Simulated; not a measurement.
# Au8In11Rb2, PBE: a self-consistent calculation at fixed positions

Program: an electronic-structure code (development build), plane waves with its own PAW datasets. The cell is a crystal's, with a point defect. It was generated, and needn't be a real material.

## Input

Lengths are in Å, energies in eV and positions fractional. Keys for the starting density, mixing and convergence are left out.

```yaml
crystal:
  lattice:
    - [8.137543, 0.062745, 0.005286]
    - [-4.014433, 7.304899, -0.166458]
    - [0.00587, -0.210057, 8.771818]
  atoms:
    - { symbol: Au, position: [0.354437, 0.693537, 0.002247] }
    - { symbol: Au, position: [0.343374, 0.67995, 0.502112] }
    - { symbol: Au, position: [0.788268, 0.161572, 0.239166] }
    - { symbol: Au, position: [0.798268, 0.215359, 0.744779] }
    - { symbol: Au, position: [0.418469, 0.219024, 0.255307] }
    - { symbol: Au, position: [0.412934, 0.184489, 0.734821] }
    - { symbol: Au, position: [0.782408, 0.577935, 0.245906] }
    - { symbol: Au, position: [0.784859, 0.587379, 0.735528] }
    - { symbol: In, position: [0.192655, 0.749599, 0.24891] }
    - { symbol: In, position: [0.201316, 0.817122, 0.779044] }
    - { symbol: In, position: [0.61282, 0.774756, 0.246859] }
    - { symbol: In, position: [0.594068, 0.79913, 0.754525] }
    - { symbol: In, position: [0.201889, 0.406349, 0.257216] }
    - { symbol: In, position: [0.188677, 0.343757, 0.764252] }
    - { symbol: In, position: [0.546812, 0.47779, 0.007525] }
    - { symbol: In, position: [0.527541, 0.481912, 0.522921] }
    - { symbol: In, position: [0.936801, 0.495166, 0.990126] }
    - { symbol: In, position: [0.540564, 0.048025, 0.007107] }
    - { symbol: In, position: [0.531557, 0.090059, 0.497259] }
    - { symbol: Rb, position: [0.973632, 0.976269, 0.995348] }
    - { symbol: Rb, position: [0.988746, 0.994405, 0.476699] }
kpoints:
  mp_grid: { grid: [3, 3, 2], shift: [0.0, 0.5, 0.0] }
magnetization:
  spin_polarized: false
scf:
  occupations: { method: fermi_dirac }
  lower_state_search: "off"
hamiltonian:
  pseudopotentials: { kind: paw }
  xc: pbe
basis:
  ecutwfc: 420
```

## Result

- Free energy: -173307.8368 eV per cell, -8252.7541 eV per atom (its zero depends on the PAW datasets)
- Energy extrapolated to zero smearing: -173307.6878 eV per cell
- Valence electrons: 313
- k-points at the start of the run: 10
- Spin: not polarised

Electrons near each atom are the smooth valence density's integral over a sphere (radii in Å: Au 1.40, In 1.40, Rb 1.40). The spheres may overlap, only waves up to 11 Å⁻¹ are summed, and the values aren't ionic charges.

| Atom | Electrons |
|---|---|
| Au 1 | 18.03 |
| Au 2 | 17.89 |
| Au 3 | 17.81 |
| Au 4 | 17.78 |
| Au 5 | 17.81 |
| Au 6 | 17.93 |
| Au 7 | 17.90 |
| Au 8 | 17.85 |
| In 9 | 11.51 |
| In 10 | 11.45 |
| In 11 | 11.55 |
| In 12 | 11.48 |
| In 13 | 11.44 |
| In 14 | 11.41 |
| In 15 | 11.49 |
| In 16 | 11.53 |
| In 17 | 11.45 |
| In 18 | 11.52 |
| In 19 | 11.50 |
| Rb 20 | 7.51 |
| Rb 21 | 7.50 |

Long-wave Fourier components of the smooth valence density, as its integral over the cell times exp(-iG·r), in electrons:

| h k l | d, Å | Re | Im |
|---|---|---|---|
| 0 0 1 | 8.765 | 12.7 | -0.15 |
| 0 1 0 | 7.330 | -25.1 | 1.59 |
| 1 0 0 | 7.161 | -55.8 | 8.83 |
| 1 -1 0 | 7.069 | -23.9 | -2.88 |
| 0 1 -1 | 5.755 | -11.5 | 1.44 |
| 1 0 -1 | 5.603 | 10.1 | 5.46 |
| 1 -1 1 | 5.568 | -5.49 | -1.42 |
| 0 1 1 | 5.499 | -2.39 | 10.6 |
| 1 0 1 | 5.489 | 12.6 | 6.37 |
| 1 -1 -1 | 5.439 | -21.0 | 3.03 |
| 0 0 2 | 4.383 | -57.1 | -4.00 |
| 1 1 0 | 4.217 | 9.33 | 0.69 |
| 1 -2 0 | 4.161 | -9.65 | 11.8 |
| 2 -1 0 | 4.068 | 10.1 | 11.0 |

This state isn't known to be the ground state.
